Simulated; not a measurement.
# N8W6, a composed functional: a self-consistent calculation at fixed positions

Program: an electronic-structure code (development build), plane waves with its own PAW datasets. The cell is a slab in vacuum. It was generated, and needn't be a real material.

## Input

Lengths are in Å, energies in eV and positions fractional. Keys for the starting density, mixing and convergence are left out.

```yaml
crystal:
  lattice:
    - [4.030318, 0.0, 0.0]
    - [0.038584, -3.925389, 0.0]
    - [0.0, 0.0, 18.763373]
  atoms:
    - { symbol: "N", position: [0.494057, 0.490644, 0.15936] }
    - { symbol: "N", position: [0.490742, 0.487591, 0.370155] }
    - { symbol: "N", position: [0.005578, 0.999745, 0.160329] }
    - { symbol: "N", position: [0.996561, 0.996561, 0.371216] }
    - { symbol: "N", position: [0.00519, 0.49555, 0.053133] }
    - { symbol: "N", position: [0.004479, 0.501373, 0.26504] }
    - { symbol: "N", position: [0.509837, 0.005047, 0.052617] }
    - { symbol: "N", position: [0.497342, 0.983708, 0.264138] }
    - { symbol: W, position: [0.994369, 0.50204, 0.158357] }
    - { symbol: W, position: [0.008707, 0.485143, 0.369871] }
    - { symbol: W, position: [0.493717, 0.500402, 0.054952] }
    - { symbol: W, position: [0.496938, 0.47602, 0.265372] }
    - { symbol: W, position: [0.49663, 0.000889, 0.159559] }
    - { symbol: W, position: [0.497347, 0.985207, 0.371288] }
kpoints:
  mp_grid: { grid: [5, 5, 1], shift: [0.0, 0.5, 0.0] }
magnetization:
  spin_polarized: false
scf:
  occupations: { method: cold, width: 0.0108 }
  lower_state_search: "off"
hamiltonian:
  pseudopotentials: { kind: paw }
  xc: { exchange: rpbe, correlation: pbe }
basis:
  ecutwfc: 420
```

## Result

- Free energy: -65462.2128 eV per cell, -4675.8723 eV per atom (its zero depends on the PAW datasets)
- Energy extrapolated to zero smearing: -65462.2127 eV per cell
- Valence electrons: 124
- k-points at the start of the run: 13
- Spin: not polarised

Electrons near each atom are the smooth valence density's integral over a sphere (radii in Å: N 1.02, W 1.40). The spheres may overlap, only waves up to 11 Å⁻¹ are summed, and the values aren't ionic charges.

| Atom | Electrons |
|---|---|
| N 1 | 5.73 |
| N 2 | 5.55 |
| N 3 | 5.35 |
| N 4 | 5.31 |
| N 5 | 5.07 |
| N 6 | 5.29 |
| N 7 | 5.12 |
| N 8 | 5.36 |
| W 9 | 13.89 |
| W 10 | 13.57 |
| W 11 | 13.36 |
| W 12 | 13.96 |
| W 13 | 13.94 |
| W 14 | 13.50 |

Long-wave Fourier components of the smooth valence density, as its integral over the cell times exp(-iG·r), in electrons:

| h k l | d, Å | Re | Im |
|---|---|---|---|
| 0 0 1 | 18.763 | 14.6 | -89.9 |
| 0 0 2 | 9.382 | -21.3 | -6.79 |
| 0 0 3 | 6.255 | 9.55 | -23.4 |
| 0 0 4 | 4.691 | -26.7 | -6.78 |
| 1 0 0 | 4.030 | -18.7 | -1.61 |
| 1 0 1 | 3.940 | -8.78 | 12.6 |
| 1 0 -1 | 3.940 | -6.41 | -12.1 |
| 0 1 0 | 3.925 | -18.2 | -1.58 |
| 0 1 1 | 3.842 | -8.99 | 12.0 |
| 0 1 -1 | 3.842 | -6.35 | -12.1 |
| 0 0 5 | 3.753 | 13.1 | 13.6 |
| 1 0 2 | 3.703 | 2.56 | 4.19 |
| 1 0 -2 | 3.703 | 1.44 | -3.62 |
| 0 1 2 | 3.621 | 2.10 | 4.76 |

This state isn't known to be the ground state.
